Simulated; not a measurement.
# O8Ni2SrP2, r2SCAN +U: a self-consistent calculation at fixed positions

Program: an electronic-structure code (development build), plane waves with its own PAW datasets. The cell is a known structure type with other elements put in, then strained and with its atoms displaced. It was generated, and needn't be a real material.

## Input

Lengths are in Å, energies in eV and positions fractional. Keys for the starting density, mixing and convergence are left out.

```yaml
crystal:
  lattice:
    - [2.545343, 4.252161, 0.044556]
    - [-2.353875, 4.141616, -0.043575]
    - [0.078612, -2.797011, 7.742611]
  atoms:
    - { symbol: O, position: [0.583019, 0.231384, 0.656864] }
    - { symbol: O, position: [0.851864, 0.553257, 0.667257] }
    - { symbol: O, position: [0.247859, 0.836103, 0.6576] }
    - { symbol: O, position: [0.468042, 0.75174, 0.3553] }
    - { symbol: O, position: [0.149793, 0.450751, 0.348556] }
    - { symbol: O, position: [0.750377, 0.163117, 0.349198] }
    - { symbol: Ni, position: [0.17406, 0.1774, 0.509982] }
    - { symbol: Ni, position: [0.812433, 0.805387, 0.495028] }
    - { symbol: Sr, position: [0.990411, 0.015614, 0.001624] }
    - { symbol: P, position: [0.555429, 0.587232, 0.722744] }
    - { symbol: P, position: [0.42144, 0.410568, 0.267621] }
    - { symbol: O, position: [0.636254, 0.636536, 0.915971] }
    - { symbol: O, position: [0.371911, 0.380608, 0.09463] }
kpoints:
  mp_grid: { grid: [4, 5, 3], shift: [0.0, 0.5, 0.0] }
magnetization:
  spin_polarized: false
scf:
  occupations: { method: fermi_dirac, width: 0.0114 }
  lower_state_search: "off"
hamiltonian:
  pseudopotentials: { kind: paw }
  xc: r2scan
  hubbard: { projectors: atomic, sites: [{ species: Ni, l: d, u_eff: 6.18 }] }
basis:
  ecutwfc: 500
```

## Result

- Free energy: -21312.3015 eV per cell, -1639.4078 eV per atom (its zero depends on the PAW datasets)
- Energy extrapolated to zero smearing: -21312.3015 eV per cell
- Valence electrons: 104
- k-points at the start of the run: 31
- Spin: not polarised

Electrons near each atom are the smooth valence density's integral over a sphere (radii in Å: O 0.95, Ni 1.38, Sr 1.40, P 1.39). The spheres may overlap, only waves up to 11 Å⁻¹ are summed, and the values aren't ionic charges.

| Atom | Electrons |
|---|---|
| O 1 | 5.94 |
| O 2 | 5.91 |
| O 3 | 5.99 |
| O 4 | 5.86 |
| O 5 | 5.92 |
| O 6 | 5.88 |
| Ni 7 | 17.41 |
| Ni 8 | 17.79 |
| Sr 9 | 7.83 |
| P 10 | 10.07 |
| P 11 | 10.03 |
| O 12 | 5.94 |
| O 13 | 6.12 |

Eigenvalues of the Hubbard occupation matrices (for one spin):

- Ni 7 3d: 0.27 0.99 1.00 1.00 1.00
- Ni 8 3d: 0.28 0.99 0.99 1.00 1.00

Long-wave Fourier components of the smooth valence density, as its integral over the cell times exp(-iG·r), in electrons:

| h k l | d, Å | Re | Im |
|---|---|---|---|
| 0 0 1 | 7.739 | -36.4 | 0.82 |
| 1 0 0 | 4.264 | 3.68 | 2.43 |
| 1 1 -1 | 4.128 | 10.8 | 1.21 |
| 0 1 0 | 4.059 | 2.46 | 0.45 |
| 1 0 -1 | 4.001 | -3.48 | -1.33 |
| 0 1 -1 | 3.943 | -2.51 | -1.74 |
| 1 1 0 | 3.943 | -8.55 | -1.91 |
| 0 0 2 | 3.870 | 24.1 | -0.73 |
| 1 0 1 | 3.515 | -15.3 | 0.23 |
| 1 1 -2 | 3.401 | -21.5 | -1.13 |
| 0 1 1 | 3.325 | -15.3 | 0.09 |
| 0 1 -2 | 3.142 | 23.7 | 1.50 |
| 1 0 -2 | 3.111 | 23.7 | 1.01 |
| 1 1 1 | 3.111 | 30.1 | 1.75 |

This state isn't known to be the ground state.
